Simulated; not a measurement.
# Pd2I4, HSE06: a self-consistent calculation at fixed positions

Program: an electronic-structure code (development build), plane waves with its own PAW datasets. The cell is a known structure type with other elements put in, at an estimated volume. It was generated, and needn't be a real material.

## Input

Lengths are in Å, energies in eV and positions fractional. Keys for the starting density, mixing and convergence are left out.

```yaml
crystal:
  lattice:
    - [4.342527, 0.0, 0.0]
    - [0.0, 3.806835, 0.0]
    - [0.0, 0.0, 12.537479]
  atoms:
    - { symbol: Pd, position: [0.0, 0.5, 0.0] }
    - { symbol: Pd, position: [0.5, 0.0, 0.5] }
    - { symbol: I, position: [0.173, 0.0, 0.132] }
    - { symbol: I, position: [0.327, 0.5, 0.632] }
    - { symbol: I, position: [0.673, 0.5, 0.368] }
    - { symbol: I, position: [0.827, 0.0, 0.868] }
kpoints:
  mp_grid: { grid: [3, 3, 1], shift: [0, 0, 0] }
magnetization:
  spin_polarized: false
scf:
  occupations: { method: cold, width: 0.0669 }
hamiltonian:
  pseudopotentials: { kind: paw }
  xc: hse06
basis:
  ecutwfc: 420
```

## Result

The hybrid ran on the mesh above. Its free energy and density were then corrected to a 4×5×2 mesh, by adding the change that a PBE run showed between the two meshes.

- Free energy: -44022.8873 eV per cell, -7337.1479 eV per atom (its zero depends on the PAW datasets)
- Valence electrons: 104
- k-points at the start of the run: 4
- Spin: not polarised

Electrons near each atom are the smooth valence density's integral over a sphere (radii in Å: Pd 1.40, I 1.40). The spheres may overlap, only waves up to 11 Å⁻¹ are summed, and the values aren't ionic charges.

| Atom | Electrons |
|---|---|
| Pd 1 | 17.28 |
| Pd 2 | 17.28 |
| I 3 | 15.09 |
| I 4 | 15.09 |
| I 5 | 15.09 |
| I 6 | 15.09 |

Long-wave Fourier components of the smooth valence density, as its integral over the cell times exp(-iG·r), in electrons:

| h k l | d, Å | Re | Im |
|---|---|---|---|
| 0 0 2 | 6.269 | 27.1 | 0.00 |
| 1 0 1 | 4.103 | 43.8 | 0.00 |
| 1 0 -1 | 4.103 | 43.8 | 0.00 |
| 0 1 1 | 3.643 | 5.13 | 0.00 |
| 0 1 -1 | 3.643 | 5.13 | 0.00 |
| 1 0 2 | 3.570 | -40.4 | 0.00 |
| 1 0 -2 | 3.570 | 40.4 | 0.00 |
| 0 0 4 | 3.134 | -17.2 | 0.00 |
| 1 0 3 | 3.011 | 8.31 | 0.00 |
| 1 0 -3 | 3.011 | 8.31 | 0.00 |
| 1 1 0 | 2.863 | -4.44 | 0.00 |
| 1 -1 0 | 2.863 | -4.44 | 0.00 |
| 0 1 3 | 2.814 | -52.6 | 0.00 |
| 0 1 -3 | 2.814 | -52.6 | 0.00 |

This state isn't known to be the ground state.
